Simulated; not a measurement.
# LiRhO2, HSE06: a self-consistent calculation at fixed positions

Program: an electronic-structure code (development build), plane waves with its own PAW datasets. The cell is a known structure type with other elements put in, at an estimated volume. It was generated, and needn't be a real material.

## Input

Lengths are in Å, energies in eV and positions fractional. Keys for the starting density, mixing and convergence are left out.

```yaml
crystal:
  lattice:
    - [0.7693908, -2.74361391, 0.0]
    - [0.0, 1.47968285, -2.4351402]
    - [4.50713421, 2.74361391, 0.0]
  atoms:
    - { symbol: Li, position: [0.0, 0.0, 0.0] }
    - { symbol: Rh, position: [0.5, 0.5, 0.5] }
    - { symbol: O, position: [0.222, 0.778, 0.666] }
    - { symbol: O, position: [0.778, 0.222, 0.334] }
kpoints:
  mp_grid: { grid: [3, 3, 1], shift: [0, 0, 0] }
magnetization:
  spin_polarized: false
scf:
  occupations: { method: methfessel_paxton, width: 0.0279 }
hamiltonian:
  pseudopotentials: { kind: paw }
  xc: hse06
basis:
  ecutwfc: 420
```

## Result

The hybrid ran on the mesh above. Its free energy and density were then corrected to a 7×7×4 mesh, by adding the change that a PBE run showed between the two meshes.

- Free energy: -7741.3781 eV per cell, -1935.3445 eV per atom (its zero depends on the PAW datasets)
- Valence electrons: 32
- k-points at the start of the run: 4
- Spin: not polarised

Electrons near each atom are the smooth valence density's integral over a sphere (radii in Å: Li 1.40, Rh 1.40, O 0.95). The spheres may overlap, only waves up to 11 Å⁻¹ are summed, and the values aren't ionic charges.

| Atom | Electrons |
|---|---|
| Li 1 | 2.69 |
| Rh 2 | 18.66 |
| O 3 | 6.07 |
| O 4 | 6.07 |

Long-wave Fourier components of the smooth valence density, as its integral over the cell times exp(-iG·r), in electrons:

| h k l | d, Å | Re | Im |
|---|---|---|---|
| 0 0 1 | 5.013 | -17.2 | 0.00 |
| 0 0 2 | 2.507 | 6.58 | 0.00 |
| 0 1 0 | 2.435 | -5.82 | 0.00 |
| 1 0 0 | 2.435 | -5.82 | 0.00 |
| 1 -1 -1 | 2.435 | -5.82 | 0.00 |
| 0 1 1 | 2.345 | 3.04 | 0.00 |
| 1 0 -1 | 2.345 | 3.04 | 0.00 |
| 1 -1 0 | 2.345 | 3.04 | 0.00 |
| 1 0 1 | 2.063 | 13.5 | 0.00 |
| 1 -1 -2 | 2.063 | 13.5 | 0.00 |
| 0 1 -1 | 2.063 | 13.5 | 0.00 |
| 1 -1 1 | 1.908 | -0.42 | 0.00 |
| 0 1 2 | 1.908 | -0.43 | 0.00 |
| 1 0 -2 | 1.908 | -0.43 | 0.00 |

This state isn't known to be the ground state.
